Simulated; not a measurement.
# As4Pa2, r2SCAN: a self-consistent calculation at fixed positions

Program: an electronic-structure code (development build), plane waves with its own PAW datasets. The cell is a crystal's, with a point defect. It was generated, and needn't be a real material.

## Input

Lengths are in Å, energies in eV and positions fractional. Keys for the starting density, mixing and convergence are left out.

```yaml
crystal:
  lattice:
    - [4.001037, 0.021, -0.007925]
    - [0.021, 3.999362, -0.021955]
    - [-0.016231, -0.044968, 8.187637]
  atoms:
    - { symbol: As, position: [0.991301, 0.487298, 0.322847] }
    - { symbol: Pa, position: [0.522853, 0.998697, 0.666271] }
    - { symbol: As, position: [0.973753, 0.974605, 0.000391] }
    - { symbol: As, position: [0.492334, 0.498457, 0.997679] }
    - { symbol: As, position: [0.973344, 0.511367, 0.740357] }
    - { symbol: Pa, position: [0.482318, 0.986195, 0.262118] }
kpoints:
  mp_grid: { grid: [5, 5, 3], shift: [0.5, 0.5, 0.0] }
magnetization:
  spin_polarized: false
scf:
  occupations: { method: gaussian, width: 0.0301 }
  lower_state_search: "off"
hamiltonian:
  pseudopotentials: { kind: paw }
  xc: r2scan
basis:
  ecutwfc: 500
```

## Result

- Free energy: -46775.2375 eV per cell, -7795.8729 eV per atom (its zero depends on the PAW datasets)
- Energy extrapolated to zero smearing: -46775.2353 eV per cell
- Valence electrons: 86
- k-points at the start of the run: 38
- Spin: not polarised

Electrons near each atom are the smooth valence density's integral over a sphere (radii in Å: As 1.40, Pa 1.40). The spheres may overlap, only waves up to 11 Å⁻¹ are summed, and the values aren't ionic charges.

| Atom | Electrons |
|---|---|
| As 1 | 14.23 |
| Pa 2 | 9.68 |
| As 3 | 14.12 |
| As 4 | 14.11 |
| As 5 | 14.34 |
| Pa 6 | 9.80 |

Long-wave Fourier components of the smooth valence density, as its integral over the cell times exp(-iG·r), in electrons:

| h k l | d, Å | Re | Im |
|---|---|---|---|
| 0 0 1 | 8.187 | 14.6 | 0.07 |
| 0 0 2 | 4.094 | -6.19 | 3.03 |
| 1 0 0 | 4.001 | 9.34 | 4.24 |
| 0 1 0 | 3.999 | -9.67 | 2.32 |
| 0 1 -1 | 3.609 | 3.10 | 4.13 |
| 1 0 -1 | 3.600 | 0.52 | -1.19 |
| 1 0 1 | 3.589 | -5.11 | 2.20 |
| 0 1 1 | 3.578 | 0.90 | -0.24 |
| 0 1 -2 | 2.876 | 8.52 | 10.8 |
| 1 0 -2 | 2.867 | -9.86 | -9.98 |
| 1 0 2 | 2.856 | -9.00 | 8.51 |
| 0 1 2 | 2.845 | 10.0 | -9.01 |
| 1 1 0 | 2.843 | -8.60 | 1.18 |
| 1 -1 0 | 2.814 | -7.78 | -1.07 |

This state isn't known to be the ground state.
